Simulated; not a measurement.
# MgF2O4, r2SCAN: a self-consistent calculation at fixed positions

Program: an electronic-structure code (development build), plane waves with its own PAW datasets. The system is an isolated atom, molecule or cluster in a periodic box.

## Input

Lengths are in Å, energies in eV and positions fractional. Keys for the starting density, mixing and convergence are left out.

```yaml
crystal:
  lattice:
    - [14.389465, 0.0, 0.0]
    - [0.0, 14.389465, 0.0]
    - [0.0, 0.0, 14.389465]
  atoms:
    - { symbol: Mg, position: [0.5, 0.5, 0.5] }
    - { symbol: F, position: [0.636871851, 0.5, 0.5] }
    - { symbol: F, position: [0.5, 0.636871851, 0.5] }
    - { symbol: O, position: [0.370532894, 0.5, 0.5] }
    - { symbol: O, position: [0.5, 0.370532894, 0.5] }
    - { symbol: O, position: [0.5, 0.5, 0.629467106] }
    - { symbol: O, position: [0.5, 0.5, 0.370532894] }
kpoints:
  mp_grid: { grid: [1, 1, 1], shift: [0.0, 0.0, 0.0] }
magnetization:
  spin_polarized: false
scf:
  occupations: { method: fermi_dirac }
  lower_state_search: "off"
hamiltonian:
  pseudopotentials: { kind: paw }
  xc: r2scan
basis:
  ecutwfc: 500
```

## Result

- Free energy: -5794.6338 eV per cell, -827.8048 eV per atom (its zero depends on the PAW datasets)
- Energy extrapolated to zero smearing: -5794.3063 eV per cell
- Valence electrons: 48
- k-points at the start of the run: 1
- Spin: not polarised

Electrons near each atom are the smooth valence density's integral over a sphere (radii in Å: Mg 1.40, F 0.96, O 0.95). The spheres may overlap, only waves up to 11 Å⁻¹ are summed, and the values aren't ionic charges.

| Atom | Electrons |
|---|---|
| Mg 1 | 11.01 |
| F 2 | 6.49 |
| F 3 | 6.49 |
| O 4 | 5.16 |
| O 5 | 5.16 |
| O 6 | 5.16 |
| O 7 | 5.16 |

Long-wave Fourier components of the smooth valence density, as its integral over the cell times exp(-iG·r), in electrons:

| h k l | d, Å | Re | Im |
|---|---|---|---|
| 0 0 1 | 14.389 | -43.5 | 0.00 |
| 0 1 0 | 14.389 | -42.9 | 1.04 |
| 1 0 0 | 14.389 | -42.9 | 1.04 |
| 0 1 1 | 10.175 | 38.6 | -1.05 |
| 0 1 -1 | 10.175 | 38.6 | -1.05 |
| 1 0 1 | 10.175 | 38.6 | -1.05 |
| 1 0 -1 | 10.175 | 38.6 | -1.05 |
| 1 1 0 | 10.175 | 38.0 | -2.09 |
| 1 -1 0 | 10.175 | 38.0 | 0.00 |
| 1 1 1 | 8.308 | -33.8 | 2.10 |
| 1 1 -1 | 8.308 | -33.8 | 2.10 |
| 1 -1 1 | 8.308 | -33.8 | 0.00 |
| 1 -1 -1 | 8.308 | -33.8 | 0.00 |
| 0 0 2 | 7.195 | 33.2 | 0.00 |

This state isn't known to be the ground state.
